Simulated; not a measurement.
# CuNLi, a composed functional: a self-consistent calculation at fixed positions

Program: an electronic-structure code (development build), plane waves with its own PAW datasets. The cell is a known structure type with other elements put in, then strained and with its atoms displaced. It was generated, and needn't be a real material.

## Input

Lengths are in Å, energies in eV and positions fractional. Keys for the starting density, mixing and convergence are left out.

```yaml
crystal:
  lattice:
    - [1.82672, 3.351508, 0.017916]
    - [-1.992779, 3.447383, -0.000772]
    - [0.017604, 0.009324, 3.802602]
  atoms:
    - { symbol: Cu, position: [0.680622, 0.624814, 0.003115] }
    - { symbol: "N", position: [0.683819, 0.6084, 0.47626] }
    - { symbol: Li, position: [0.962178, 0.034542, 0.518798] }
kpoints:
  mp_grid: { grid: [6, 5, 5], shift: [0.5, 0.5, 0.5] }
magnetization:
  spin_polarized: false
scf:
  occupations: { method: methfessel_paxton, width: 0.1954 }
  lower_state_search: "off"
hamiltonian:
  pseudopotentials: { kind: paw }
  xc: { exchange: r2scan, correlation: pbe }
basis:
  ecutwfc: 500
```

## Result

- Free energy: -7219.4197 eV per cell, -2406.4732 eV per atom (its zero depends on the PAW datasets)
- Energy extrapolated to zero smearing: -7219.4188 eV per cell
- Valence electrons: 27
- k-points at the start of the run: 75
- Spin: not polarised

Electrons near each atom are the smooth valence density's integral over a sphere (radii in Å: Cu 1.40, N 1.02, Li 1.40). The spheres may overlap, only waves up to 11 Å⁻¹ are summed, and the values aren't ionic charges.

| Atom | Electrons |
|---|---|
| Cu 1 | 18.78 |
| N 2 | 4.73 |
| Li 3 | 2.85 |

Long-wave Fourier components of the smooth valence density, as its integral over the cell times exp(-iG·r), in electrons:

| h k l | d, Å | Re | Im |
|---|---|---|---|
| 0 0 1 | 3.802 | 9.71 | -0.70 |
| 0 1 0 | 3.400 | -11.8 | 12.7 |
| 1 1 0 | 3.396 | -4.26 | -17.9 |
| 1 0 0 | 3.259 | -5.98 | 17.4 |
| 0 1 -1 | 2.542 | -9.38 | 7.32 |
| 1 1 1 | 2.540 | -6.16 | -9.42 |
| 0 1 1 | 2.527 | -8.37 | 8.71 |
| 1 1 -1 | 2.526 | -4.82 | -10.2 |
| 1 0 1 | 2.488 | -5.50 | 9.49 |
| 1 0 -1 | 2.461 | -6.61 | 8.52 |
| 1 2 0 | 1.991 | 13.2 | 5.64 |
| 1 -1 0 | 1.908 | 13.1 | -3.94 |
| 2 1 0 | 1.906 | 14.1 | 1.61 |
| 0 0 2 | 1.901 | 14.0 | -0.28 |

This state isn't known to be the ground state.
